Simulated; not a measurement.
# LaPb3, a composed functional: a self-consistent calculation at fixed positions

Program: an electronic-structure code (development build), plane waves with its own PAW datasets. The cell is a known structure type with other elements put in, at an estimated volume. It was generated, and needn't be a real material.

## Input

Lengths are in Å, energies in eV and positions fractional. Keys for the starting density, mixing and convergence are left out.

```yaml
crystal:
  lattice:
    - [4.908997, 0.0, 0.0]
    - [0.0, 4.908997, 0.0]
    - [0.0, 0.0, 4.908997]
  atoms:
    - { symbol: La, position: [0.0, 0.0, 0.0] }
    - { symbol: Pb, position: [0.0, 0.5, 0.5] }
    - { symbol: Pb, position: [0.5, 0.0, 0.5] }
    - { symbol: Pb, position: [0.5, 0.5, 0.0] }
kpoints:
  mp_grid: { grid: [4, 4, 4], shift: [0.0, 0.0, 0.0] }
magnetization:
  spin_polarized: false
scf:
  occupations: { method: fermi_dirac }
  lower_state_search: "off"
hamiltonian:
  pseudopotentials: { kind: paw }
  xc: { exchange: { slater: 0.49, rpw86: 0.51 }, correlation: pbe }
basis:
  ecutwfc: 420
```

## Result

- Free energy: -41422.2552 eV per cell, -10355.5638 eV per atom (its zero depends on the PAW datasets)
- Energy extrapolated to zero smearing: -41422.2001 eV per cell
- Valence electrons: 53
- k-points at the start of the run: 10
- Spin: not polarised

Electrons near each atom are the smooth valence density's integral over a sphere (radii in Å: La 1.40, Pb 1.40). The spheres may overlap, only waves up to 11 Å⁻¹ are summed, and the values aren't ionic charges.

| Atom | Electrons |
|---|---|
| La 1 | 8.20 |
| Pb 2 | 12.05 |
| Pb 3 | 12.05 |
| Pb 4 | 12.05 |

Long-wave Fourier components of the smooth valence density, as its integral over the cell times exp(-iG·r), in electrons:

| h k l | d, Å | Re | Im |
|---|---|---|---|
| 0 0 1 | 4.909 | -3.59 | 0.00 |
| 0 1 0 | 4.909 | -3.59 | 0.00 |
| 1 0 0 | 4.909 | -3.59 | 0.00 |
| 0 1 1 | 3.471 | -3.68 | 0.00 |
| 0 1 -1 | 3.471 | -3.68 | 0.00 |
| 1 0 1 | 3.471 | -3.68 | 0.00 |
| 1 0 -1 | 3.471 | -3.68 | 0.00 |
| 1 1 0 | 3.471 | -3.68 | 0.00 |
| 1 -1 0 | 3.471 | -3.68 | 0.00 |
| 1 1 1 | 2.834 | 24.5 | 0.00 |
| 1 1 -1 | 2.834 | 24.5 | 0.00 |
| 1 -1 1 | 2.834 | 24.5 | 0.00 |
| 1 -1 -1 | 2.834 | 24.5 | 0.00 |
| 0 0 2 | 2.454 | 20.1 | 0.00 |

This state isn't known to be the ground state.
